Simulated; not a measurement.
# Ir4Mo, r2SCAN: a self-consistent calculation at fixed positions

Program: an electronic-structure code (development build), plane waves with its own PAW datasets. The cell is a known structure type with other elements put in, then strained and with its atoms displaced. It was generated, and needn't be a real material.

## Input

Lengths are in Å, energies in eV and positions fractional. Keys for the starting density, mixing and convergence are left out.

```yaml
crystal:
  lattice:
    - [0.051287, 0.058085, 3.831516]
    - [2.938899, -3.054032, 1.910276]
    - [2.863333, 3.029753, -1.827565]
  atoms:
    - { symbol: Ir, position: [0.392658, 0.831211, 0.629616] }
    - { symbol: Ir, position: [0.250411, 0.408304, 0.796959] }
    - { symbol: Ir, position: [0.555893, 0.208806, 0.388858] }
    - { symbol: Ir, position: [0.786824, 0.638018, 0.164066] }
    - { symbol: Mo, position: [0.03005, 0.998896, 0.025528] }
kpoints:
  mp_grid: { grid: [6, 4, 4], shift: [0.0, 0.5, 0.0] }
magnetization:
  spin_polarized: false
scf:
  occupations: { method: fermi_dirac, width: 0.1248 }
  lower_state_search: "off"
hamiltonian:
  pseudopotentials: { kind: paw }
  xc: r2scan
basis:
  ecutwfc: 500
```

## Result

- Free energy: -52761.7680 eV per cell, -10552.3536 eV per atom (its zero depends on the PAW datasets)
- Energy extrapolated to zero smearing: -52761.6769 eV per cell
- Valence electrons: 82
- k-points at the start of the run: 48
- Spin: not polarised

Electrons near each atom are the smooth valence density's integral over a sphere (radii in Å: Ir 1.40, Mo 1.40). The spheres may overlap, only waves up to 11 Å⁻¹ are summed, and the values aren't ionic charges.

| Atom | Electrons |
|---|---|
| Ir 1 | 16.56 |
| Ir 2 | 16.56 |
| Ir 3 | 16.51 |
| Ir 4 | 16.56 |
| Mo 5 | 13.28 |

Long-wave Fourier components of the smooth valence density, as its integral over the cell times exp(-iG·r), in electrons:

| h k l | d, Å | Re | Im |
|---|---|---|---|
| 0 1 0 | 4.235 | 0.70 | 1.67 |
| 0 0 1 | 4.198 | 1.76 | 0.73 |
| 1 0 0 | 3.295 | -7.90 | -4.94 |
| 1 1 0 | 3.237 | -4.40 | 2.72 |
| 1 1 -1 | 3.205 | -1.95 | -4.21 |
| 1 0 -1 | 3.155 | -3.32 | 5.39 |
| 0 1 -1 | 3.070 | -2.69 | 5.76 |
| 0 1 1 | 2.900 | -4.14 | 1.94 |
| 1 0 1 | 2.251 | 31.5 | -0.34 |
| 1 -1 0 | 2.234 | 2.71 | -3.91 |
| 1 2 -1 | 2.205 | -2.15 | -2.46 |
| 1 1 1 | 2.198 | 0.54 | -0.14 |
| 1 2 0 | 2.181 | 29.7 | -7.25 |
| 1 1 -2 | 2.168 | 29.2 | -3.64 |

This state isn't known to be the ground state.
